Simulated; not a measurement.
# CeSb2, r2SCAN: a self-consistent calculation at fixed positions

Program: an electronic-structure code (development build), plane waves with its own PAW datasets. The system is an isolated atom, molecule or cluster in a periodic box.

## Input

Lengths are in Å, energies in eV and positions fractional. Keys for the starting density, mixing and convergence are left out.

```yaml
crystal:
  lattice:
    - [13.010007, 0.0, 0.0]
    - [0.0, 13.010007, 0.0]
    - [0.0, 0.0, 13.010007]
  atoms:
    - { symbol: Ce, position: [0.5, 0.5, 0.5] }
    - { symbol: Sb, position: [0.332305301, 0.596818718, 0.635960262] }
    - { symbol: Sb, position: [0.499998565, 0.69364034, 0.364039738] }
kpoints:
  mp_grid: { grid: [1, 1, 1], shift: [0.0, 0.0, 0.0] }
magnetization:
  spin_polarized: false
scf:
  occupations: { method: fermi_dirac, width: 0.0145 }
  lower_state_search: standard
hamiltonian:
  pseudopotentials: { kind: paw }
  xc: r2scan
basis:
  ecutwfc: 500
```

## Result

- Free energy: -19582.2964 eV per cell, -6527.4321 eV per atom (its zero depends on the PAW datasets)
- Energy extrapolated to zero smearing: -19582.2963 eV per cell
- Valence electrons: 42
- k-points at the start of the run: 1
- Spin: not polarised

Electrons near each atom are the smooth valence density's integral over a sphere (radii in Å: Ce 1.40, Sb 1.40). The spheres may overlap, only waves up to 11 Å⁻¹ are summed, and the values aren't ionic charges.

| Atom | Electrons |
|---|---|
| Ce 1 | 9.29 |
| Sb 2 | 12.92 |
| Sb 3 | 12.92 |

Long-wave Fourier components of the smooth valence density, as its integral over the cell times exp(-iG·r), in electrons:

| h k l | d, Å | Re | Im |
|---|---|---|---|
| 0 0 1 | 13.010 | -30.1 | 0.00 |
| 0 1 0 | 13.010 | -28.0 | 22.5 |
| 1 0 0 | 13.010 | -32.8 | -12.9 |
| 0 1 1 | 9.200 | 25.1 | -19.3 |
| 0 1 -1 | 9.200 | 17.2 | -9.23 |
| 1 0 1 | 9.200 | 33.5 | 13.6 |
| 1 0 -1 | 9.200 | 14.8 | 2.81 |
| 1 1 0 | 9.200 | 28.0 | -7.26 |
| 1 -1 0 | 9.200 | 13.9 | 27.8 |
| 1 1 1 | 7.511 | -35.1 | 10.3 |
| 1 1 -1 | 7.511 | -6.76 | -1.10 |
| 1 -1 1 | 7.511 | -12.7 | -22.2 |
| 1 -1 -1 | 7.511 | -11.4 | -13.2 |
| 0 0 2 | 6.505 | 5.62 | 0.00 |

This state isn't known to be the ground state.
